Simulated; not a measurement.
# Pt2Te2F, PBE: a self-consistent calculation at fixed positions

Program: an electronic-structure code (development build), plane waves with its own PAW datasets. The cell is a crystal's, with a point defect. It was generated, and needn't be a real material.

## Input

Lengths are in Å, energies in eV and positions fractional. Keys for the starting density, mixing and convergence are left out.

```yaml
crystal:
  lattice:
    - [4.33732, 0.029632, 0.014197]
    - [-2.142998, 3.609601, 0.1249]
    - [-2.136248, 1.449469, 6.864427]
  atoms:
    - { symbol: Pt, position: [0.374241, 0.659717, 0.133628] }
    - { symbol: Pt, position: [0.636405, 0.375214, 0.907742] }
    - { symbol: Te, position: [0.118433, 0.898501, 0.304333] }
    - { symbol: Te, position: [0.880908, 0.047429, 0.712078] }
    - { symbol: F, position: [0.432422, 0.401474, 0.538982] }
kpoints:
  mp_grid: { grid: [5, 5, 3], shift: [0.0, 0.0, 0.5] }
magnetization:
  spin_polarized: false
scf:
  occupations: { method: gaussian, width: 0.2987 }
  lower_state_search: "off"
hamiltonian:
  pseudopotentials: { kind: paw }
  xc: pbe
basis:
  ecutwfc: 420
```

## Result

- Free energy: -39812.7616 eV per cell, -7962.5523 eV per atom (its zero depends on the PAW datasets)
- Energy extrapolated to zero smearing: -39812.6945 eV per cell
- Valence electrons: 75
- k-points at the start of the run: 38
- Spin: not polarised

Electrons near each atom are the smooth valence density's integral over a sphere (radii in Å: Pt 1.40, Te 1.40, F 0.96). The spheres may overlap, only waves up to 11 Å⁻¹ are summed, and the values aren't ionic charges.

| Atom | Electrons |
|---|---|
| Pt 1 | 16.89 |
| Pt 2 | 16.87 |
| Te 3 | 13.97 |
| Te 4 | 13.93 |
| F 5 | 6.63 |

Long-wave Fourier components of the smooth valence density, as its integral over the cell times exp(-iG·r), in electrons:

| h k l | d, Å | Re | Im |
|---|---|---|---|
| 0 0 1 | 6.814 | 9.83 | -1.16 |
| 1 0 0 | 3.709 | -6.78 | -1.83 |
| 1 -1 -1 | 3.659 | -7.54 | -6.22 |
| 0 1 0 | 3.517 | -1.71 | 1.50 |
| 0 1 1 | 3.491 | 9.93 | 2.34 |
| 1 0 -1 | 3.466 | 12.9 | 4.01 |
| 1 -1 0 | 3.441 | 9.32 | -2.60 |
| 0 0 2 | 3.407 | -8.52 | -1.83 |
| 1 0 1 | 3.083 | -32.6 | 5.39 |
| 1 -1 -2 | 3.043 | -30.5 | -4.73 |
| 0 1 -1 | 2.854 | -28.7 | 1.02 |
| 0 1 2 | 2.814 | -9.88 | -6.85 |
| 1 0 -2 | 2.703 | -7.90 | -3.11 |
| 1 -1 1 | 2.699 | -10.7 | 5.33 |

This state isn't known to be the ground state.
